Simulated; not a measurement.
# PbBa3O, PBE: a self-consistent calculation at fixed positions

Program: an electronic-structure code (development build), plane waves with its own PAW datasets. The cell matches entry 1525464 of the Crystallography Open Database, at 1.046 times its volume per atom.

## Input

Lengths are in Å, energies in eV and positions fractional. Keys for the starting density, mixing and convergence are left out.

```yaml
crystal:
  lattice:
    - [5.541568, 0.0, 0.0]
    - [0.0, 5.541568, 0.0]
    - [0.0, 0.0, 5.541568]
  atoms:
    - { symbol: Pb, position: [0.5, 0.5, 0.5] }
    - { symbol: Ba, position: [0.5, 0.0, 0.0] }
    - { symbol: Ba, position: [0.0, 0.5, 0.0] }
    - { symbol: Ba, position: [0.0, 0.0, 0.5] }
    - { symbol: O, position: [0.0, 0.0, 0.0] }
kpoints:
  mp_grid: { grid: [3, 3, 3], shift: [0.0, 0.0, 0.0] }
magnetization:
  spin_polarized: false
scf:
  occupations: { method: gaussian, width: 0.0411 }
  lower_state_search: "off"
hamiltonian:
  pseudopotentials: { kind: paw }
  xc: pbe
basis:
  ecutwfc: 420
```

## Result

- Free energy: -30326.8733 eV per cell, -6065.3747 eV per atom (its zero depends on the PAW datasets)
- Energy extrapolated to zero smearing: -30326.8722 eV per cell
- Valence electrons: 50
- k-points at the start of the run: 4
- Spin: not polarised

Electrons near each atom are the smooth valence density's integral over a sphere (radii in Å: Pb 1.40, Ba 1.40, O 0.95). The spheres may overlap, only waves up to 11 Å⁻¹ are summed, and the values aren't ionic charges.

| Atom | Electrons |
|---|---|
| Pb 1 | 12.05 |
| Ba 2 | 7.38 |
| Ba 3 | 7.38 |
| Ba 4 | 7.38 |
| O 5 | 5.57 |

Long-wave Fourier components of the smooth valence density, as its integral over the cell times exp(-iG·r), in electrons:

| h k l | d, Å | Re | Im |
|---|---|---|---|
| 0 0 1 | 5.542 | 0.98 | 0.00 |
| 0 1 0 | 5.542 | 0.98 | 0.00 |
| 1 0 0 | 5.542 | 0.98 | 0.00 |
| 0 1 1 | 3.918 | 9.72 | 0.00 |
| 0 1 -1 | 3.918 | 9.72 | 0.00 |
| 1 0 1 | 3.918 | 9.72 | 0.00 |
| 1 0 -1 | 3.918 | 9.72 | 0.00 |
| 1 1 0 | 3.918 | 9.72 | 0.00 |
| 1 -1 0 | 3.918 | 9.72 | 0.00 |
| 1 1 1 | 3.199 | -14.6 | 0.00 |
| 1 1 -1 | 3.199 | -14.6 | 0.00 |
| 1 -1 1 | 3.199 | -14.6 | 0.00 |
| 1 -1 -1 | 3.199 | -14.6 | 0.00 |
| 0 0 2 | 2.771 | 19.9 | 0.00 |

This state isn't known to be the ground state.
